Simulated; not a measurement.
# HgY, a composed functional with spin-orbit coupling: a self-consistent calculation at fixed positions

Program: an electronic-structure code (development build), plane waves with its own PAW datasets. The cell is a known structure type with other elements put in, then strained and with its atoms displaced. It was generated, and needn't be a real material.

## Input

Lengths are in Å, energies in eV and positions fractional. Keys for the starting density, mixing and convergence are left out.

```yaml
crystal:
  lattice:
    - [-0.009921, 3.105878, 3.082328]
    - [3.063204, 0.016637, 3.05577]
    - [3.075116, 3.091232, 0.004725]
  atoms:
    - { symbol: Hg, position: [0.006899, 0.978549, 0.977419] }
    - { symbol: "Y", position: [0.499808, 0.50639, 0.491468] }
kpoints:
  mp_grid: { grid: [3, 3, 3], shift: [0, 0, 0] }
magnetization:
  noncollinear: true
  spin_orbit: true
scf:
  occupations: { method: fermi_dirac, width: 0.0313 }
hamiltonian:
  pseudopotentials: { kind: paw_fr }
  xc:
    exchange: hjs_pbesol
    correlation: pbesol
    exx: { coeff: 0.212, omega: 0.23 }
basis:
  ecutwfc: 420
```

## Result

The hybrid ran on the mesh above. Its free energy and density were then corrected to a 5×5×5 mesh, by adding the change that a PBEsol run showed between the two meshes.

- Free energy: -17530.8939 eV per cell, -8765.4470 eV per atom (its zero depends on the PAW datasets)
- Valence electrons: 31
- k-points at the start of the run: 14
- Spin: spinor wavefunctions, with every site's spin moment under 0.01 μB

Electrons near each atom are the smooth valence density's integral over a sphere (radii in Å: Hg 1.40, Y 1.40). The spheres may overlap, only waves up to 11 Å⁻¹ are summed, and the values aren't ionic charges.

| Atom | Electrons |
|---|---|
| Hg 1 | 18.74 |
| Y 2 | 8.70 |

Long-wave Fourier components of the smooth valence density, as its integral over the cell times exp(-iG·r), in electrons:

| h k l | d, Å | Re | Im |
|---|---|---|---|
| 1 0 0 | 3.573 | 8.03 | -0.63 |
| 1 1 1 | 3.557 | 7.65 | 3.20 |
| 0 0 1 | 3.550 | 7.89 | 1.68 |
| 0 1 0 | 3.532 | 7.88 | 2.15 |
| 1 0 1 | 3.090 | 17.9 | 1.55 |
| 0 1 1 | 3.074 | 17.5 | 3.55 |
| 1 1 0 | 3.067 | 17.8 | 0.96 |
| 2 1 1 | 2.188 | 12.0 | 1.72 |
| 1 1 2 | 2.180 | 11.5 | 3.45 |
| 1 0 -1 | 2.179 | 12.0 | -1.79 |
| 1 -1 0 | 2.179 | 12.0 | -1.41 |
| 0 1 -1 | 2.166 | 12.0 | -0.37 |
| 1 2 1 | 2.163 | 11.4 | 3.04 |
| 2 0 1 | 1.867 | 4.35 | 0.23 |

This state isn't known to be the ground state.
